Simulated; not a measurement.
# Te2AgSb, r2SCAN: a self-consistent calculation at fixed positions

Program: an electronic-structure code (development build), plane waves with its own PAW datasets. The cell matches entry 4111784 of the Crystallography Open Database, at 0.972 times its volume per atom.

## Input

Lengths are in Å, energies in eV and positions fractional. Keys for the starting density, mixing and convergence are left out.

```yaml
crystal:
  lattice:
    - [4.248761, 0.0, 0.0]
    - [-2.12438, 3.679539, 0.0]
    - [-2.12438, 1.226513, 6.938312]
  atoms:
    - { symbol: Te, position: [0.24998, 0.75002, 0.74994] }
    - { symbol: Te, position: [0.75002, 0.24998, 0.25006] }
    - { symbol: Ag, position: [0.5, 0.5, 0.5] }
    - { symbol: Sb, position: [0.0, 0.0, 0.0] }
kpoints:
  mp_grid: { grid: [5, 5, 3], shift: [0.5, 0.5, 0.5] }
magnetization:
  spin_polarized: false
scf:
  occupations: { method: gaussian, width: 0.2973 }
  lower_state_search: "off"
hamiltonian:
  pseudopotentials: { kind: paw }
  xc: r2scan
basis:
  ecutwfc: 500
```

## Result

- Free energy: -28093.0413 eV per cell, -7023.2603 eV per atom (its zero depends on the PAW datasets)
- Energy extrapolated to zero smearing: -28093.0226 eV per cell
- Valence electrons: 66
- k-points at the start of the run: 24
- Spin: not polarised

Electrons near each atom are the smooth valence density's integral over a sphere (radii in Å: Te 1.40, Ag 1.40, Sb 1.40). The spheres may overlap, only waves up to 11 Å⁻¹ are summed, and the values aren't ionic charges.

| Atom | Electrons |
|---|---|
| Te 1 | 14.12 |
| Te 2 | 14.12 |
| Ag 3 | 17.96 |
| Sb 4 | 12.97 |

Long-wave Fourier components of the smooth valence density, as its integral over the cell times exp(-iG·r), in electrons:

| h k l | d, Å | Re | Im |
|---|---|---|---|
| 0 0 1 | 6.938 | -4.22 | 0.00 |
| 1 0 0 | 3.623 | -4.09 | 0.00 |
| 1 -1 -1 | 3.623 | -4.10 | 0.00 |
| 0 1 0 | 3.623 | -4.09 | 0.00 |
| 0 0 2 | 3.469 | 2.63 | 0.00 |
| 1 0 -1 | 3.469 | 2.63 | 0.00 |
| 1 -1 0 | 3.469 | 2.62 | 0.00 |
| 0 1 1 | 3.469 | 2.63 | 0.00 |
| 1 0 1 | 3.004 | 40.3 | 0.00 |
| 0 1 -1 | 3.004 | 40.3 | 0.00 |
| 1 -1 -2 | 3.004 | 40.3 | 0.00 |
| 1 0 -2 | 2.757 | -3.66 | 0.00 |
| 1 -1 1 | 2.757 | -3.65 | 0.00 |
| 0 1 2 | 2.757 | -3.66 | 0.00 |

This state isn't known to be the ground state.
